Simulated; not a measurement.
# Sm2Au6, r2SCAN +U: a self-consistent calculation at fixed positions

Program: an electronic-structure code (development build), plane waves with its own PAW datasets. The cell is a slab in vacuum. It was generated, and needn't be a real material.

## Input

Lengths are in Å, energies in eV and positions fractional. Keys for the starting density, mixing and convergence are left out.

```yaml
crystal:
  lattice:
    - [5.092492, 0.0, 0.0]
    - [0.025585, -8.187577, 0.0]
    - [0.0, 0.0, 14.974477]
  atoms:
    - { symbol: Sm, position: [0.651801, 0.320198, 0.235284] }
    - { symbol: Sm, position: [0.308859, 0.825229, 0.226276] }
    - { symbol: Au, position: [0.32516, 0.15276, 0.107547] }
    - { symbol: Au, position: [0.731993, 0.640318, 0.105016] }
    - { symbol: Au, position: [0.192811, 0.779366, 0.028081] }
    - { symbol: Au, position: [0.162822, 0.518482, 0.157622] }
    - { symbol: Au, position: [0.842146, 0.253041, 0.034234] }
    - { symbol: Au, position: [0.84657, 0.93043, 0.165137] }
kpoints:
  mp_grid: { grid: [4, 3, 1], shift: [0.5, 0.5, 0.0] }
magnetization:
  spin_polarized: false
scf:
  occupations: { method: fermi_dirac, width: 0.0865 }
hamiltonian:
  pseudopotentials: { kind: paw }
  xc: r2scan
  hubbard:
    projectors: all-electron-ortho-atomic
    sites: [{ species: Sm, l: f, u: 7.31, j: 0.89 }]
basis:
  ecutwfc: 500
```

## Result

- Free energy: -95486.7745 eV per cell, -11935.8468 eV per atom (its zero depends on the PAW datasets)
- Energy extrapolated to zero smearing: -95486.7343 eV per cell
- Valence electrons: 146
- k-points at the start of the run: 6
- Spin: not polarised

Electrons near each atom are the smooth valence density's integral over a sphere (radii in Å: Sm 1.40, Au 1.40). The spheres may overlap, only waves up to 11 Å⁻¹ are summed, and the values aren't ionic charges.

| Atom | Electrons |
|---|---|
| Sm 1 | 13.77 |
| Sm 2 | 13.92 |
| Au 3 | 17.76 |
| Au 4 | 17.88 |
| Au 5 | 17.73 |
| Au 6 | 17.91 |
| Au 7 | 17.69 |
| Au 8 | 17.91 |

Eigenvalues of the Hubbard occupation matrices (for one spin):

- Sm 1 4f: 0.00 0.00 0.00 0.00 0.99 0.99 0.99
- Sm 2 4f: 0.00 0.00 0.00 0.00 0.98 0.99 0.99

Long-wave Fourier components of the smooth valence density, as its integral over the cell times exp(-iG·r), in electrons:

| h k l | d, Å | Re | Im |
|---|---|---|---|
| 0 0 1 | 14.975 | 89.5 | -92.5 |
| 0 1 0 | 8.188 | 0.69 | 8.28 |
| 0 0 2 | 7.487 | -2.51 | -85.8 |
| 0 1 1 | 7.184 | 7.19 | 5.36 |
| 0 1 -1 | 7.184 | -5.62 | 4.26 |
| 0 1 2 | 5.525 | 7.93 | -2.03 |
| 0 1 -2 | 5.525 | -5.75 | -4.45 |
| 1 0 0 | 5.093 | 11.1 | -1.91 |
| 0 0 3 | 4.992 | -27.6 | -25.9 |
| 1 0 1 | 4.821 | 13.9 | -2.35 |
| 1 0 -1 | 4.821 | 14.8 | -1.22 |
| 1 1 0 | 4.330 | 17.0 | 3.36 |
| 1 -1 0 | 4.318 | -19.1 | -12.8 |
| 0 1 3 | 4.262 | 1.46 | -6.05 |

This state isn't known to be the ground state.
